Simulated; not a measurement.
# Ta2Er2O8, r2SCAN: a self-consistent calculation at fixed positions

Program: an electronic-structure code (development build), plane waves with its own PAW datasets. The cell matches entry 1530905 of the Crystallography Open Database, at 0.992 times its volume per atom.

## Input

Lengths are in Å, energies in eV and positions fractional. Keys for the starting density, mixing and convergence are left out.

```yaml
crystal:
  lattice:
    - [5.27496204, 0.0, 0.0]
    - [0.0, 5.42752711, 0.0]
    - [-0.57074292, 0.0, 5.05638516]
  atoms:
    - { symbol: Ta, position: [0.25, 0.3049, 0.0] }
    - { symbol: Ta, position: [0.75, 0.6951, 0.0] }
    - { symbol: Er, position: [0.25, 0.7662, 0.5] }
    - { symbol: Er, position: [0.75, 0.2338, 0.5] }
    - { symbol: O, position: [0.4947, 0.4351, 0.2692] }
    - { symbol: O, position: [0.0053, 0.4351, 0.7308] }
    - { symbol: O, position: [0.5053, 0.5649, 0.7308] }
    - { symbol: O, position: [0.9947, 0.5649, 0.2692] }
    - { symbol: O, position: [0.0981, 0.0832, 0.2507] }
    - { symbol: O, position: [0.4019, 0.0832, 0.7493] }
    - { symbol: O, position: [0.9019, 0.9168, 0.7493] }
    - { symbol: O, position: [0.5981, 0.9168, 0.2507] }
kpoints:
  mp_grid: { grid: [4, 4, 4], shift: [0.0, 0.5, 0.5] }
magnetization:
  spin_polarized: false
scf:
  occupations: { method: fermi_dirac }
  lower_state_search: standard
hamiltonian:
  pseudopotentials: { kind: paw }
  xc: r2scan
basis:
  ecutwfc: 500
```

## Result

- Free energy: -48645.7002 eV per cell, -4053.8084 eV per atom (its zero depends on the PAW datasets)
- Energy extrapolated to zero smearing: -48645.3132 eV per cell
- Valence electrons: 118
- k-points at the start of the run: 16
- Spin: not polarised

Electrons near each atom are the smooth valence density's integral over a sphere (radii in Å: Ta 1.40, Er 1.40, O 0.95). The spheres may overlap, only waves up to 11 Å⁻¹ are summed, and the values aren't ionic charges.

| Atom | Electrons |
|---|---|
| Ta 1 | 11.65 |
| Ta 2 | 11.65 |
| Er 3 | 20.32 |
| Er 4 | 20.32 |
| O 5 | 5.88 |
| O 6 | 5.88 |
| O 7 | 5.88 |
| O 8 | 5.88 |
| O 9 | 5.73 |
| O 10 | 5.73 |
| O 11 | 5.73 |
| O 12 | 5.73 |

Long-wave Fourier components of the smooth valence density, as its integral over the cell times exp(-iG·r), in electrons:

| h k l | d, Å | Re | Im |
|---|---|---|---|
| 0 1 0 | 5.428 | -3.85 | 0.00 |
| 0 0 1 | 5.056 | -20.3 | 0.00 |
| 1 1 0 | 3.770 | 11.4 | 0.00 |
| 1 -1 0 | 3.770 | -11.4 | 0.00 |
| 0 1 1 | 3.700 | -6.34 | 0.00 |
| 0 1 -1 | 3.700 | -6.34 | 0.00 |
| 1 1 -1 | 3.147 | -42.0 | 0.00 |
| 1 -1 -1 | 3.147 | 42.0 | 0.00 |
| 1 1 1 | 2.912 | -40.1 | 0.00 |
| 1 -1 1 | 2.912 | 40.1 | 0.00 |
| 0 2 0 | 2.714 | -15.2 | 0.00 |
| 2 0 0 | 2.621 | -15.3 | 0.00 |
| 0 0 2 | 2.528 | 4.31 | 0.00 |
| 2 0 -1 | 2.441 | 26.8 | 0.00 |

This state isn't known to be the ground state.
